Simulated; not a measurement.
# Au4Lu4, r2SCAN: a self-consistent calculation at fixed positions

Program: an electronic-structure code (development build), plane waves with its own PAW datasets. The cell is a known structure type with other elements put in, at an estimated volume, with no exact symmetry. It was generated, and needn't be a real material.

## Input

Lengths are in Å, energies in eV and positions fractional. Keys for the starting density, mixing and convergence are left out.

```yaml
crystal:
  lattice:
    - [7.16979391, 3.57453342, -0.01524772]
    - [-0.01487624, 7.17881932, -0.00040044]
    - [-0.0075235, -0.00019972, 3.59607735]
  atoms:
    - { symbol: Au, position: [0.000682, 0.99602, 0.993831] }
    - { symbol: Au, position: [0.999463, 0.499195, 0.00524] }
    - { symbol: Au, position: [0.495316, 0.252916, 0.003702] }
    - { symbol: Au, position: [0.495096, 0.752884, 0.023725] }
    - { symbol: Lu, position: [0.245451, 0.130543, 0.501161] }
    - { symbol: Lu, position: [0.247813, 0.625419, 0.494718] }
    - { symbol: Lu, position: [0.757528, 0.37782, 0.495133] }
    - { symbol: Lu, position: [0.75029, 0.877194, 0.49648] }
kpoints:
  mp_grid: { grid: [3, 3, 5], shift: [0.0, 0.5, 0.0] }
magnetization:
  spin_polarized: false
scf:
  occupations: { method: fermi_dirac }
  lower_state_search: "off"
hamiltonian:
  pseudopotentials: { kind: paw }
  xc: r2scan
basis:
  ecutwfc: 500
```

## Result

- Free energy: -111636.0928 eV per cell, -13954.5116 eV per atom (its zero depends on the PAW datasets)
- Energy extrapolated to zero smearing: -111636.0393 eV per cell
- Valence electrons: 176
- k-points at the start of the run: 23
- Spin: not polarised

Electrons near each atom are the smooth valence density's integral over a sphere (radii in Å: Au 1.40, Lu 1.40). The spheres may overlap, only waves up to 11 Å⁻¹ are summed, and the values aren't ionic charges.

| Atom | Electrons |
|---|---|
| Au 1 | 17.91 |
| Au 2 | 17.93 |
| Au 3 | 17.90 |
| Au 4 | 17.89 |
| Lu 5 | 22.73 |
| Lu 6 | 22.74 |
| Lu 7 | 22.72 |
| Lu 8 | 22.72 |

Long-wave Fourier components of the smooth valence density, as its integral over the cell times exp(-iG·r), in electrons:

| h k l | d, Å | Re | Im |
|---|---|---|---|
| 1 0 0 | 7.177 | 2.10 | -1.08 |
| 0 1 0 | 6.431 | -0.59 | -0.10 |
| 1 1 0 | 6.410 | -1.07 | -0.27 |
| 1 -1 0 | 3.989 | 0.04 | 0.87 |
| 2 1 0 | 3.974 | 1.23 | -1.30 |
| 0 0 1 | 3.596 | -21.3 | -3.75 |
| 1 2 0 | 3.589 | -21.0 | 3.37 |
| 2 0 0 | 3.589 | -21.1 | 1.87 |
| 1 0 -1 | 3.220 | -1.91 | -2.93 |
| 0 2 0 | 3.216 | -0.22 | 1.68 |
| 1 0 1 | 3.210 | -1.08 | 1.47 |
| 2 2 0 | 3.205 | -3.04 | 0.31 |
| 0 1 1 | 3.141 | 2.37 | 1.91 |
| 1 1 -1 | 3.139 | 2.05 | 0.38 |

This state isn't known to be the ground state.
